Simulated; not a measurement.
# TmGe6Mn6, r2SCAN: a self-consistent calculation at fixed positions

Program: an electronic-structure code (development build), plane waves with its own PAW datasets. The cell is a slab in vacuum. It was generated, and needn't be a real material.

## Input

Lengths are in Å, energies in eV and positions fractional. Keys for the starting density, mixing and convergence are left out.

```yaml
crystal:
  lattice:
    - [5.223438, 0.0, 0.0]
    - [-0.123831, 8.128882, 0.0]
    - [0.0, 0.0, 12.418038]
  atoms:
    - { symbol: Tm, position: [0.39321, 0.01167, 0.295269] }
    - { symbol: Ge, position: [0.410896, 0.50436, 0.056741] }
    - { symbol: Ge, position: [0.87124, 0.510985, 0.179597] }
    - { symbol: Ge, position: [0.433997, 0.002368, 0.05607] }
    - { symbol: Ge, position: [0.901694, 0.007086, 0.187244] }
    - { symbol: Ge, position: [0.362774, 0.347527, 0.284447] }
    - { symbol: Ge, position: [0.364574, 0.663208, 0.29293] }
    - { symbol: Mn, position: [0.668008, 0.256709, 0.121729] }
    - { symbol: Mn, position: [0.150874, 0.263614, 0.114097] }
    - { symbol: Mn, position: [0.869619, 0.26262, 0.294122] }
    - { symbol: Mn, position: [0.858512, 0.756832, 0.294416] }
    - { symbol: Mn, position: [0.149507, 0.756733, 0.114965] }
    - { symbol: Mn, position: [0.651615, 0.75187, 0.119526] }
kpoints:
  mp_grid: { grid: [4, 3, 1], shift: [0.5, 0.0, 0.0] }
magnetization:
  spin_polarized: false
scf:
  occupations: { method: fermi_dirac }
  lower_state_search: standard
hamiltonian:
  pseudopotentials: { kind: paw }
  xc: r2scan
basis:
  ecutwfc: 500
```

## Result

- Free energy: -62151.5713 eV per cell, -4780.8901 eV per atom (its zero depends on the PAW datasets)
- Energy extrapolated to zero smearing: -62151.0878 eV per cell
- Valence electrons: 197
- k-points at the start of the run: 6
- Spin: not polarised

Electrons near each atom are the smooth valence density's integral over a sphere (radii in Å: Tm 1.40, Ge 1.40, Mn 1.40). The spheres may overlap, only waves up to 11 Å⁻¹ are summed, and the values aren't ionic charges.

| Atom | Electrons |
|---|---|
| Tm 1 | 20.89 |
| Ge 2 | 12.93 |
| Ge 3 | 13.22 |
| Ge 4 | 12.91 |
| Ge 5 | 13.20 |
| Ge 6 | 13.05 |
| Ge 7 | 12.95 |
| Mn 8 | 14.75 |
| Mn 9 | 14.57 |
| Mn 10 | 14.47 |
| Mn 11 | 14.45 |
| Mn 12 | 14.54 |
| Mn 13 | 14.73 |

Long-wave Fourier components of the smooth valence density, as its integral over the cell times exp(-iG·r), in electrons:

| h k l | d, Å | Re | Im |
|---|---|---|---|
| 0 0 1 | 12.418 | 59.2 | -150 |
| 0 1 0 | 8.129 | 5.48 | -0.51 |
| 0 1 1 | 6.801 | -4.38 | -5.34 |
| 0 1 -1 | 6.801 | -2.68 | 5.63 |
| 0 0 2 | 6.209 | -55.7 | -52.2 |
| 1 0 0 | 5.223 | -16.0 | -5.57 |
| 0 1 2 | 4.934 | -5.47 | 7.37 |
| 0 1 -2 | 4.934 | -5.40 | -4.33 |
| 1 0 1 | 4.814 | -6.55 | 2.45 |
| 1 0 -1 | 4.814 | -8.59 | -5.43 |
| 1 -1 0 | 4.425 | -5.42 | -1.48 |
| 1 1 0 | 4.364 | -6.86 | -3.26 |
| 1 -1 1 | 4.168 | -1.38 | 6.15 |
| 1 -1 -1 | 4.168 | 3.65 | -2.28 |

This state isn't known to be the ground state.
